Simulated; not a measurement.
# MnPr2O2H4, r2SCAN +U: a self-consistent calculation at fixed positions

Program: an electronic-structure code (development build), plane waves with its own PAW datasets. The cell is a slab in vacuum. It was generated, and needn't be a real material.

## Input

Lengths are in Å, energies in eV and positions fractional. Keys for the starting density, mixing and convergence are left out.

```yaml
crystal:
  lattice:
    - [5.757589, 0.0, 0.0]
    - [0.402941, 3.652708, 0.0]
    - [0.0, 0.0, 21.49684716]
  atoms:
    - { symbol: Mn, position: [0.976092, 0.990989, 0.39540682] }
    - { symbol: Pr, position: [0.197274, 0.465971, 0.46146323] }
    - { symbol: Pr, position: [0.652359, 0.63806, 0.59566344] }
    - { symbol: O, position: [0.709414, 0.002436, 0.4617004] }
    - { symbol: O, position: [0.129604, 0.072004, 0.59206884] }
    - { symbol: H, position: [0.713766, 0.958422, 0.50242615] }
    - { symbol: H, position: [0.546639, 0.130237, 0.4498752] }
    - { symbol: H, position: [0.11396, 0.152507, 0.55166524] }
    - { symbol: H, position: [0.28011, 0.960357, 0.60459318] }
kpoints:
  mp_grid: { grid: [3, 5, 1], shift: [0.0, 0.5, 0.0] }
magnetization:
  spin_polarized: false
scf:
  occupations: { method: fermi_dirac }
hamiltonian:
  pseudopotentials: { kind: paw }
  xc: r2scan
  hubbard:
    projectors: all-electron-ortho-atomic
    sites: [{ species: Mn, l: d, u_eff: 2.29 }]
efield:
  axis: 3
  dipole_correction: true
  amplitude: -0.109
basis:
  ecutwfc: 500
```

## Result

- Free energy: -18988.1884 eV per cell, -2109.7987 eV per atom (its zero depends on the PAW datasets)
- Energy extrapolated to zero smearing: -18987.8234 eV per cell
- Valence electrons: 57
- k-points at the start of the run: 8
- Spin: not polarised

Electrons near each atom are the smooth valence density's integral over a sphere (radii in Å: Mn 1.40, Pr 1.40, O 0.95, H 0.66). The spheres may overlap, only waves up to 11 Å⁻¹ are summed, and the values aren't ionic charges.

| Atom | Electrons |
|---|---|
| Mn 1 | 14.34 |
| Pr 2 | 10.64 |
| Pr 3 | 10.45 |
| O 4 | 6.03 |
| O 5 | 6.03 |
| H 6 | 1.30 |
| H 7 | 0.93 |
| H 8 | 1.21 |
| H 9 | 1.10 |

Eigenvalues of the Hubbard occupation matrices (for one spin):

- Mn 1 3d: 0.10 0.28 0.81 0.83 0.90

Long-wave Fourier components of the smooth valence density, as its integral over the cell times exp(-iG·r), in electrons:

| h k l | d, Å | Re | Im |
|---|---|---|---|
| 0 0 1 | 21.497 | -49.1 | -2.48 |
| 0 0 2 | 10.748 | 28.9 | 4.84 |
| 0 0 3 | 7.166 | -5.18 | -6.77 |
| 1 0 0 | 5.723 | 12.7 | 1.57 |
| 1 0 1 | 5.530 | -11.6 | -10.1 |
| 1 0 -1 | 5.530 | -8.93 | 8.56 |
| 0 0 4 | 5.374 | -13.2 | 8.00 |
| 1 0 2 | 5.051 | 6.19 | 13.1 |
| 1 0 -2 | 5.051 | 1.83 | -15.5 |
| 1 0 3 | 4.472 | 1.13 | -9.93 |
| 1 0 -3 | 4.472 | 5.69 | 16.0 |
| 0 0 5 | 4.299 | 20.9 | -8.56 |
| 1 0 4 | 3.918 | -6.99 | 2.70 |
| 1 0 -4 | 3.918 | -10.8 | -10.3 |

This state isn't known to be the ground state.
